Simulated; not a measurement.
# CdY, PBE: a self-consistent calculation at fixed positions

Program: an electronic-structure code (development build), plane waves with its own PAW datasets. The system is an isolated atom, molecule or cluster in a periodic box.

## Input

Lengths are in Å, energies in eV and positions fractional. Keys for the starting density, mixing and convergence are left out.

```yaml
crystal:
  lattice:
    - [10.559757, 0.0, 0.0]
    - [0.0, 10.031435, 0.0]
    - [0.0, 0.0, 6.70866]
  atoms:
    - { symbol: Cd, position: [0.749434, 0.725259, 0.775355] }
    - { symbol: "Y", position: [0.979044, 0.88803, 0.701747] }
kpoints:
  mp_grid: { grid: [1, 1, 1], shift: [0.0, 0.0, 0.0] }
magnetization:
  spin_polarized: false
scf:
  occupations: { method: fermi_dirac }
  lower_state_search: "off"
hamiltonian:
  pseudopotentials: { kind: paw }
  xc: pbe
basis:
  ecutwfc: 420
```

## Result

- Free energy: -12098.5981 eV per cell, -6049.2991 eV per atom (its zero depends on the PAW datasets)
- Energy extrapolated to zero smearing: -12098.4713 eV per cell
- Valence electrons: 31
- k-points at the start of the run: 1
- Spin: not polarised

Electrons near each atom are the smooth valence density's integral over a sphere (radii in Å: Cd 1.40, Y 1.40). The spheres may overlap, only waves up to 11 Å⁻¹ are summed, and the values aren't ionic charges.

| Atom | Electrons |
|---|---|
| Cd 1 | 18.65 |
| Y 2 | 8.67 |

Long-wave Fourier components of the smooth valence density, as its integral over the cell times exp(-iG·r), in electrons:

| h k l | d, Å | Re | Im |
|---|---|---|---|
| 1 0 0 | 10.560 | 9.94 | 20.6 |
| 0 1 0 | 10.031 | 4.66 | 25.4 |
| 1 1 0 | 7.273 | -12.1 | 3.96 |
| 1 -1 0 | 7.273 | 26.0 | -7.79 |
| 0 0 1 | 6.709 | 0.27 | 26.4 |
| 1 0 1 | 5.663 | -20.9 | 10.2 |
| 1 0 -1 | 5.663 | 16.1 | -5.31 |
| 0 1 1 | 5.577 | -24.5 | 4.42 |
| 0 1 -1 | 5.577 | 19.9 | -2.10 |
| 2 0 0 | 5.280 | -9.48 | 2.06 |
| 0 2 0 | 5.016 | -15.0 | 2.59 |
| 1 1 1 | 4.931 | -7.05 | -13.8 |
| 1 1 -1 | 4.931 | -1.28 | 9.60 |
| 1 -1 1 | 4.931 | 7.24 | 23.6 |

This state isn't known to be the ground state.
